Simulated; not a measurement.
# Se4Br4Hg6, r2SCAN: a self-consistent calculation at fixed positions

Program: an electronic-structure code (development build), plane waves with its own PAW datasets. The cell is a known structure type with other elements put in, then strained and with its atoms displaced. It was generated, and needn't be a real material.

## Input

Lengths are in Å, energies in eV and positions fractional. Keys for the starting density, mixing and convergence are left out.

```yaml
crystal:
  lattice:
    - [-4.571686, 4.679806, 4.490118]
    - [4.779718, -4.52533, 4.543674]
    - [4.53003, 4.483674, -4.335642]
  atoms:
    - { symbol: Se, position: [0.556852, 0.550083, 0.53939] }
    - { symbol: Se, position: [0.480545, 0.97838, 0.967896] }
    - { symbol: Se, position: [0.94899, 0.501584, 0.989973] }
    - { symbol: Se, position: [0.000247, 0.960158, 0.516427] }
    - { symbol: Br, position: [0.012295, 0.024547, 0.015371] }
    - { symbol: Br, position: [0.496702, 0.995627, 0.465612] }
    - { symbol: Br, position: [0.465163, 0.48879, 0.992034] }
    - { symbol: Br, position: [0.006552, 0.449977, 0.503334] }
    - { symbol: Hg, position: [0.255738, 0.555029, 0.302303] }
    - { symbol: Hg, position: [0.745601, 0.937074, 0.194967] }
    - { symbol: Hg, position: [0.298685, 0.243659, 0.545537] }
    - { symbol: Hg, position: [0.175917, 0.741842, 0.942629] }
    - { symbol: Hg, position: [0.552757, 0.308332, 0.246399] }
    - { symbol: Hg, position: [0.948791, 0.185415, 0.733567] }
kpoints:
  mp_grid: { grid: [3, 3, 3], shift: [0.0, 0.5, 0.0] }
magnetization:
  spin_polarized: false
scf:
  occupations: { method: fermi_dirac, width: 0.0197 }
  lower_state_search: "off"
hamiltonian:
  pseudopotentials: { kind: paw }
  xc: r2scan
basis:
  ecutwfc: 500
```

## Result

- Free energy: -116056.0487 eV per cell, -8289.7178 eV per atom (its zero depends on the PAW datasets)
- Energy extrapolated to zero smearing: -116056.0487 eV per cell
- Valence electrons: 212
- k-points at the start of the run: 14
- Spin: not polarised

Electrons near each atom are the smooth valence density's integral over a sphere (radii in Å: Se 1.40, Br 1.40, Hg 1.40). The spheres may overlap, only waves up to 11 Å⁻¹ are summed, and the values aren't ionic charges.

| Atom | Electrons |
|---|---|
| Se 1 | 15.04 |
| Se 2 | 15.17 |
| Se 3 | 15.11 |
| Se 4 | 15.19 |
| Br 5 | 6.10 |
| Br 6 | 6.09 |
| Br 7 | 6.10 |
| Br 8 | 6.10 |
| Hg 9 | 18.55 |
| Hg 10 | 18.59 |
| Hg 11 | 18.56 |
| Hg 12 | 18.76 |
| Hg 13 | 18.58 |
| Hg 14 | 18.64 |

Long-wave Fourier components of the smooth valence density, as its integral over the cell times exp(-iG·r), in electrons:

| h k l | d, Å | Re | Im |
|---|---|---|---|
| 0 1 0 | 6.629 | 0.49 | -12.9 |
| 1 -1 0 | 6.560 | 4.08 | 15.0 |
| 1 0 0 | 6.541 | 1.92 | -15.7 |
| 0 0 1 | 6.494 | -1.27 | -14.9 |
| 1 0 -1 | 6.334 | -0.40 | -23.2 |
| 0 1 -1 | 6.321 | -1.37 | 18.3 |
| 1 -1 -1 | 4.651 | -58.5 | -4.53 |
| 1 -1 1 | 4.580 | -56.0 | -2.71 |
| 1 1 -1 | 4.511 | -56.8 | 1.60 |
| 0 1 1 | 3.837 | 13.1 | 34.3 |
| 1 -2 0 | 3.818 | 17.3 | 33.9 |
| 1 1 0 | 3.807 | 14.9 | 25.7 |
| 1 0 1 | 3.800 | 14.8 | 34.5 |
| 2 -1 0 | 3.767 | -15.2 | 30.4 |

This state isn't known to be the ground state.
